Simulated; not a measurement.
# NaBr6YCs2, PBE: a self-consistent calculation at fixed positions

Program: an electronic-structure code (development build), plane waves with its own PAW datasets. The cell is strained, with displaced atoms. It was generated, and needn't be a real material.

## Input

Lengths are in Å, energies in eV and positions fractional. Keys for the starting density, mixing and convergence are left out.

```yaml
crystal:
  lattice:
    - [-0.0622, 5.689337, 5.687774]
    - [5.632115, -0.123463, 5.749037]
    - [5.601018, 5.719503, -0.092366]
  atoms:
    - { symbol: Na, position: [0.470298, 0.522455, 0.480257] }
    - { symbol: Br, position: [0.687028, 0.262347, 0.301924] }
    - { symbol: Br, position: [0.261439, 0.712159, 0.25242] }
    - { symbol: Br, position: [0.251424, 0.767988, 0.704759] }
    - { symbol: Br, position: [0.823435, 0.236035, 0.746242] }
    - { symbol: Br, position: [0.279493, 0.228656, 0.70861] }
    - { symbol: Br, position: [0.816008, 0.669277, 0.266836] }
    - { symbol: "Y", position: [0.034883, 0.022786, 0.957473] }
    - { symbol: Cs, position: [0.27702, 0.250326, 0.241831] }
    - { symbol: Cs, position: [0.816476, 0.728117, 0.745083] }
kpoints:
  mp_grid: { grid: [3, 3, 3], shift: [0.5, 0.5, 0.0] }
magnetization:
  spin_polarized: false
scf:
  occupations: { method: fermi_dirac, width: 0.0244 }
  lower_state_search: "off"
hamiltonian:
  pseudopotentials: { kind: paw }
  xc: pbe
basis:
  ecutwfc: 420
```

## Result

- Free energy: -33392.0886 eV per cell, -3339.2089 eV per atom (its zero depends on the PAW datasets)
- Energy extrapolated to zero smearing: -33392.0886 eV per cell
- Valence electrons: 80
- k-points at the start of the run: 14
- Spin: not polarised

Electrons near each atom are the smooth valence density's integral over a sphere (radii in Å: Na 1.40, Br 1.40, Y 1.40, Cs 1.40). The spheres may overlap, only waves up to 11 Å⁻¹ are summed, and the values aren't ionic charges.

| Atom | Electrons |
|---|---|
| Na 1 | 8.49 |
| Br 2 | 6.10 |
| Br 3 | 6.12 |
| Br 4 | 6.12 |
| Br 5 | 6.20 |
| Br 6 | 6.16 |
| Br 7 | 6.07 |
| Y 8 | 8.85 |
| Cs 9 | 6.68 |
| Cs 10 | 6.68 |

Long-wave Fourier components of the smooth valence density, as its integral over the cell times exp(-iG·r), in electrons:

| h k l | d, Å | Re | Im |
|---|---|---|---|
| 0 1 0 | 6.693 | -3.06 | -0.88 |
| 0 0 1 | 6.644 | -5.40 | 1.00 |
| 1 0 0 | 6.601 | 3.46 | -5.32 |
| 1 1 1 | 6.505 | 3.14 | -2.27 |
| 1 0 1 | 5.764 | 14.7 | 8.46 |
| 1 1 0 | 5.763 | 13.9 | -0.06 |
| 0 1 1 | 5.647 | 14.3 | 7.02 |
| 0 1 -1 | 4.131 | 14.5 | -8.67 |
| 1 -1 0 | 4.067 | 13.0 | -5.18 |
| 1 0 -1 | 4.045 | 14.7 | -6.65 |
| 2 1 1 | 4.022 | 14.2 | 3.11 |
| 1 2 1 | 4.022 | 14.8 | -5.38 |
| 1 1 2 | 4.001 | 14.6 | 3.87 |
| 1 -1 1 | 3.509 | -1.73 | 0.01 |

This state isn't known to be the ground state.
